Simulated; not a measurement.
# Ni4La4Ga4, PBE +U: a self-consistent calculation at fixed positions

Program: an electronic-structure code (development build), plane waves with its own PAW datasets. The cell is a known structure type with other elements put in, then strained and with its atoms displaced. It was generated, and needn't be a real material.

## Input

Lengths are in Å, energies in eV and positions fractional. Keys for the starting density, mixing and convergence are left out.

```yaml
crystal:
  lattice:
    - [7.143484, 0.082131, -0.075349]
    - [0.050635, 4.249086, -0.032173]
    - [-0.080236, -0.05557, 7.284886]
  atoms:
    - { symbol: Ni, position: [0.708028, 0.241349, 0.597026] }
    - { symbol: Ni, position: [0.799542, 0.746261, 0.095795] }
    - { symbol: Ni, position: [0.202186, 0.251119, 0.907181] }
    - { symbol: Ni, position: [0.297649, 0.745242, 0.410456] }
    - { symbol: La, position: [0.492765, 0.243336, 0.193252] }
    - { symbol: La, position: [0.009509, 0.734201, 0.69228] }
    - { symbol: La, position: [0.995023, 0.243921, 0.305] }
    - { symbol: La, position: [0.502876, 0.743345, 0.804375] }
    - { symbol: Ga, position: [0.82663, 0.248001, 0.916513] }
    - { symbol: Ga, position: [0.668289, 0.760449, 0.422192] }
    - { symbol: Ga, position: [0.32087, 0.242299, 0.57964] }
    - { symbol: Ga, position: [0.1802, 0.756889, 0.083768] }
kpoints:
  mp_grid: { grid: [3, 4, 3], shift: [0.5, 0.5, 0.5] }
magnetization:
  spin_polarized: false
scf:
  occupations: { method: methfessel_paxton, width: 0.0219 }
  lower_state_search: "off"
hamiltonian:
  pseudopotentials: { kind: paw }
  xc: pbe
  hubbard:
    projectors: all-electron-ortho-atomic
    sites: [{ species: Ni, l: d, u_eff: 1.9 }]
basis:
  ecutwfc: 420
```

## Result

- Free energy: -63493.3828 eV per cell, -5291.1152 eV per atom (its zero depends on the PAW datasets)
- Energy extrapolated to zero smearing: -63493.3828 eV per cell
- Valence electrons: 168
- k-points at the start of the run: 18
- Spin: not polarised

Electrons near each atom are the smooth valence density's integral over a sphere (radii in Å: Ni 1.38, La 1.40, Ga 1.40). The spheres may overlap, only waves up to 11 Å⁻¹ are summed, and the values aren't ionic charges.

| Atom | Electrons |
|---|---|
| Ni 1 | 17.80 |
| Ni 2 | 17.78 |
| Ni 3 | 17.82 |
| Ni 4 | 17.85 |
| La 5 | 8.39 |
| La 6 | 8.38 |
| La 7 | 8.36 |
| La 8 | 8.38 |
| Ga 9 | 12.30 |
| Ga 10 | 12.31 |
| Ga 11 | 12.33 |
| Ga 12 | 12.31 |

Eigenvalues of the Hubbard occupation matrices (for one spin):

- Ni 1 3d: 0.85 0.88 0.89 0.91 0.92
- Ni 2 3d: 0.85 0.88 0.89 0.91 0.92
- Ni 3 3d: 0.85 0.88 0.89 0.91 0.92
- Ni 4 3d: 0.85 0.88 0.89 0.91 0.92

Long-wave Fourier components of the smooth valence density, as its integral over the cell times exp(-iG·r), in electrons:

| h k l | d, Å | Re | Im |
|---|---|---|---|
| 0 0 1 | 7.283 | -0.57 | 0.50 |
| 1 0 0 | 7.141 | 0.38 | -1.00 |
| 1 0 -1 | 5.154 | 23.7 | -0.20 |
| 1 0 1 | 5.045 | 22.8 | 0.50 |
| 0 1 0 | 4.248 | 1.33 | -0.02 |
| 0 1 -1 | 3.693 | -33.4 | -0.24 |
| 1 1 0 | 3.688 | -0.29 | -0.55 |
| 0 1 1 | 3.646 | 31.3 | -1.29 |
| 0 0 2 | 3.642 | 27.1 | -1.17 |
| 1 -1 0 | 3.614 | -1.35 | 2.24 |
| 2 0 0 | 3.570 | -51.8 | 0.88 |
| 1 1 -1 | 3.323 | -15.5 | -1.03 |
| 1 0 -2 | 3.272 | -21.4 | -0.87 |
| 1 1 1 | 3.259 | -14.9 | -0.40 |

This state isn't known to be the ground state.
